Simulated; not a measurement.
# Se8Np6, a composed functional: a self-consistent calculation at fixed positions

Program: an electronic-structure code (development build), plane waves with its own PAW datasets. The cell matches entry 1538879 of the Crystallography Open Database, at 1.031 times its volume per atom.

## Input

Lengths are in Å, energies in eV and positions fractional. Keys for the starting density, mixing and convergence are left out.

```yaml
crystal:
  lattice:
    - [-4.45814483, 4.45814483, 4.45814483]
    - [4.45814483, -4.45814483, 4.45814483]
    - [4.45814483, 4.45814483, -4.45814483]
  atoms:
    - { symbol: Se, position: [0.166, 0.166, 0.166] }
    - { symbol: Se, position: [0.834, 0.5, 0.0] }
    - { symbol: Se, position: [0.5, 0.0, 0.334] }
    - { symbol: Se, position: [0.0, 0.834, 0.5] }
    - { symbol: Se, position: [0.334, 0.5, 0.0] }
    - { symbol: Se, position: [0.666, 0.666, 0.666] }
    - { symbol: Se, position: [0.0, 0.334, 0.5] }
    - { symbol: Se, position: [0.5, 0.0, 0.834] }
    - { symbol: Np, position: [0.25, 0.625, 0.375] }
    - { symbol: Np, position: [0.375, 0.25, 0.625] }
    - { symbol: Np, position: [0.75, 0.875, 0.125] }
    - { symbol: Np, position: [0.125, 0.75, 0.875] }
    - { symbol: Np, position: [0.625, 0.375, 0.25] }
    - { symbol: Np, position: [0.875, 0.125, 0.75] }
kpoints:
  mp_grid: { grid: [3, 3, 3], shift: [0.5, 0.5, 0.5] }
magnetization:
  spin_polarized: false
scf:
  occupations: { method: fermi_dirac }
  lower_state_search: "off"
hamiltonian:
  pseudopotentials: { kind: paw }
  xc: { exchange: slater, correlation: pbe }
basis:
  ecutwfc: 420
```

## Result

- Free energy: -127183.7739 eV per cell, -9084.5553 eV per atom (its zero depends on the PAW datasets)
- Energy extrapolated to zero smearing: -127182.3906 eV per cell
- Valence electrons: 218
- k-points at the start of the run: 4
- Spin: not polarised

Electrons near each atom are the smooth valence density's integral over a sphere (radii in Å: Se 1.40, Np 1.40). The spheres may overlap, only waves up to 11 Å⁻¹ are summed, and the values aren't ionic charges.

| Atom | Electrons |
|---|---|
| Se 1 | 15.00 |
| Se 2 | 15.00 |
| Se 3 | 15.00 |
| Se 4 | 15.00 |
| Se 5 | 15.00 |
| Se 6 | 15.00 |
| Se 7 | 15.00 |
| Se 8 | 15.00 |
| Np 9 | 11.94 |
| Np 10 | 11.94 |
| Np 11 | 11.94 |
| Np 12 | 11.94 |
| Np 13 | 11.94 |
| Np 14 | 11.94 |

Long-wave Fourier components of the smooth valence density, as the integral over the cell of the density times exp(-iG·r), in electrons:

| h k l | d, Å | Re | Im |
|---|---|---|---|
| 0 1 1 | 3.640 | -19.7 | 2.08 |
| 0 1 -2 | 3.640 | -19.7 | 2.08 |
| 0 2 -1 | 3.640 | 19.7 | 2.08 |
| 1 0 1 | 3.640 | -19.7 | 2.08 |
| 1 0 -2 | 3.640 | 19.7 | -2.08 |
| 1 1 0 | 3.640 | -19.7 | 2.08 |
| 1 1 -2 | 3.640 | 19.7 | -2.08 |
| 1 -2 0 | 3.640 | -19.7 | 2.08 |
| 1 -2 1 | 3.640 | 19.7 | -2.08 |
| 2 0 -1 | 3.640 | -19.7 | -2.08 |
| 2 -1 0 | 3.640 | 19.7 | 2.08 |
| 2 -1 -1 | 3.640 | 19.7 | 2.08 |
| 0 0 2 | 3.152 | 8.90 | 0.00 |
| 0 2 0 | 3.152 | 8.90 | 0.00 |

This state isn't known to be the ground state.
